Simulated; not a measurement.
# AuDy2Si4Ge6, a composed functional: a self-consistent calculation at fixed positions

Program: an electronic-structure code (development build), plane waves with its own PAW datasets. The cell is disordered. It was generated, and needn't be a real material.

## Input

Lengths are in Å, energies in eV and positions fractional. Keys for the starting density, mixing and convergence are left out.

```yaml
crystal:
  lattice:
    - [6.428733, -1.046443, -1.147667]
    - [0.537002, 8.136479, 0.13639]
    - [0.251262, -0.092475, 5.865217]
  atoms:
    - { symbol: Au, position: [0.266313, 0.929749, 0.660251] }
    - { symbol: Dy, position: [0.499611, 0.016769, 0.192836] }
    - { symbol: Dy, position: [0.184877, 0.319541, 0.415791] }
    - { symbol: Si, position: [0.87736, 0.842055, 0.422952] }
    - { symbol: Si, position: [0.162973, 0.60305, 0.764231] }
    - { symbol: Si, position: [0.801993, 0.304431, 0.027618] }
    - { symbol: Si, position: [0.760076, 0.669574, 0.886042] }
    - { symbol: Ge, position: [0.141516, 0.715973, 0.18292] }
    - { symbol: Ge, position: [0.522719, 0.64632, 0.378819] }
    - { symbol: Ge, position: [0.701792, 0.359654, 0.462576] }
    - { symbol: Ge, position: [0.44873, 0.437875, 0.004161] }
    - { symbol: Ge, position: [0.759429, 0.070675, 0.69342] }
    - { symbol: Ge, position: [0.133246, 0.184964, 0.910279] }
kpoints:
  mp_grid: { grid: [3, 3, 3], shift: [0.0, 0.5, 0.5] }
magnetization:
  spin_polarized: false
scf:
  occupations: { method: fermi_dirac }
  lower_state_search: standard
hamiltonian:
  pseudopotentials: { kind: paw }
  xc: { exchange: r2scan, correlation: pbesol }
basis:
  ecutwfc: 500
```

## Result

- Free energy: -62837.1415 eV per cell, -4833.6263 eV per atom (its zero depends on the PAW datasets)
- Energy extrapolated to zero smearing: -62836.7687 eV per cell
- Valence electrons: 159
- k-points at the start of the run: 14
- Spin: not polarised

Electrons near each atom are the smooth valence density's integral over a sphere (radii in Å: Au 1.40, Dy 1.40, Si 1.40, Ge 1.40). The spheres may overlap, only waves up to 11 Å⁻¹ are summed, and the values aren't ionic charges.

| Atom | Electrons |
|---|---|
| Au 1 | 17.76 |
| Dy 2 | 17.74 |
| Dy 3 | 17.73 |
| Si 4 | 2.99 |
| Si 5 | 2.94 |
| Si 6 | 3.10 |
| Si 7 | 2.73 |
| Ge 8 | 12.74 |
| Ge 9 | 12.74 |
| Ge 10 | 12.74 |
| Ge 11 | 12.82 |
| Ge 12 | 12.73 |
| Ge 13 | 12.85 |

Long-wave Fourier components of the smooth valence density, as its integral over the cell times exp(-iG·r), in electrons:

| h k l | d, Å | Re | Im |
|---|---|---|---|
| 0 1 0 | 8.117 | 8.74 | -16.0 |
| 1 0 0 | 6.527 | -18.5 | -24.5 |
| 0 0 1 | 5.822 | -12.4 | -12.7 |
| 1 -1 0 | 5.346 | -4.00 | 3.00 |
| 1 1 0 | 4.861 | 6.43 | -8.62 |
| 0 1 -1 | 4.751 | -6.67 | -18.0 |
| 0 1 1 | 4.711 | 10.4 | 19.9 |
| 1 0 -1 | 4.654 | 3.18 | -25.9 |
| 1 -1 -1 | 4.151 | 3.96 | -11.9 |
| 1 0 1 | 4.090 | -4.24 | 8.91 |
| 0 2 0 | 4.058 | 3.52 | 5.70 |
| 1 1 -1 | 3.933 | -11.8 | -0.07 |
| 1 -1 1 | 3.755 | 6.69 | 3.79 |
| 1 -2 0 | 3.607 | -44.4 | 13.5 |

This state isn't known to be the ground state.
